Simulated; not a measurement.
# CsCrP2S7, PBE: a self-consistent calculation at fixed positions

Program: an electronic-structure code (development build), plane waves with its own PAW datasets. The cell is a slab in vacuum. It was generated, and needn't be a real material.

## Input

Lengths are in Å, energies in eV and positions fractional. Keys for the starting density, mixing and convergence are left out.

```yaml
crystal:
  lattice:
    - [6.612848, 0.0, 0.0]
    - [-0.671685, 6.542253, 0.0]
    - [0.0, 0.0, 14.958798]
  atoms:
    - { symbol: Cs, position: [0.987194, 0.192297, 0.404632] }
    - { symbol: Cr, position: [0.526614, 0.550151, 0.176392] }
    - { symbol: P, position: [0.985102, 0.721792, 0.209082] }
    - { symbol: P, position: [0.369788, 0.092901, 0.143301] }
    - { symbol: S, position: [0.743051, 0.703307, 0.304343] }
    - { symbol: S, position: [0.370541, 0.339235, 0.051777] }
    - { symbol: S, position: [0.863782, 0.544467, 0.095702] }
    - { symbol: S, position: [0.526547, 0.215333, 0.249307] }
    - { symbol: S, position: [0.24194, 0.6126, 0.279253] }
    - { symbol: S, position: [0.461052, 0.846562, 0.07556] }
    - { symbol: S, position: [0.046765, 0.029758, 0.176668] }
kpoints:
  mp_grid: { grid: [3, 3, 1], shift: [0.0, 0.5, 0.0] }
magnetization:
  spin_polarized: false
scf:
  occupations: { method: fermi_dirac }
  lower_state_search: "off"
hamiltonian:
  pseudopotentials: { kind: paw }
  xc: pbe
basis:
  ecutwfc: 420
```

## Result

- Free energy: -16878.0778 eV per cell, -1534.3707 eV per atom (its zero depends on the PAW datasets)
- Energy extrapolated to zero smearing: -16877.9153 eV per cell
- Valence electrons: 75
- k-points at the start of the run: 5
- Spin: not polarised

Electrons near each atom are the smooth valence density's integral over a sphere (radii in Å: Cs 1.40, Cr 1.40, P 1.39, S 1.32). The spheres may overlap, only waves up to 11 Å⁻¹ are summed, and the values aren't ionic charges.

| Atom | Electrons |
|---|---|
| Cs 1 | 6.67 |
| Cr 2 | 13.14 |
| P 3 | 5.09 |
| P 4 | 5.34 |
| S 5 | 5.32 |
| S 6 | 5.29 |
| S 7 | 5.23 |
| S 8 | 5.45 |
| S 9 | 5.30 |
| S 10 | 5.36 |
| S 11 | 5.46 |

Long-wave Fourier components of the smooth valence density, as its integral over the cell times exp(-iG·r), in electrons:

| h k l | d, Å | Re | Im |
|---|---|---|---|
| 0 0 1 | 14.959 | 18.7 | -55.5 |
| 0 0 2 | 7.479 | -18.2 | -20.8 |
| 1 0 0 | 6.578 | -9.66 | -1.50 |
| 0 1 0 | 6.542 | -11.0 | 2.88 |
| 1 0 1 | 6.022 | -13.9 | 3.89 |
| 1 0 -1 | 6.022 | -14.2 | -11.5 |
| 0 1 1 | 5.994 | -0.69 | 13.8 |
| 0 1 -1 | 5.994 | -11.1 | -4.90 |
| 0 0 3 | 4.986 | -11.4 | -3.49 |
| 1 0 2 | 4.940 | 1.81 | 12.5 |
| 1 0 -2 | 4.940 | 7.53 | -16.4 |
| 0 1 2 | 4.924 | 11.1 | -1.64 |
| 0 1 -2 | 4.924 | 1.02 | -14.3 |
| 1 -1 0 | 4.896 | 15.3 | -3.56 |

This state isn't known to be the ground state.
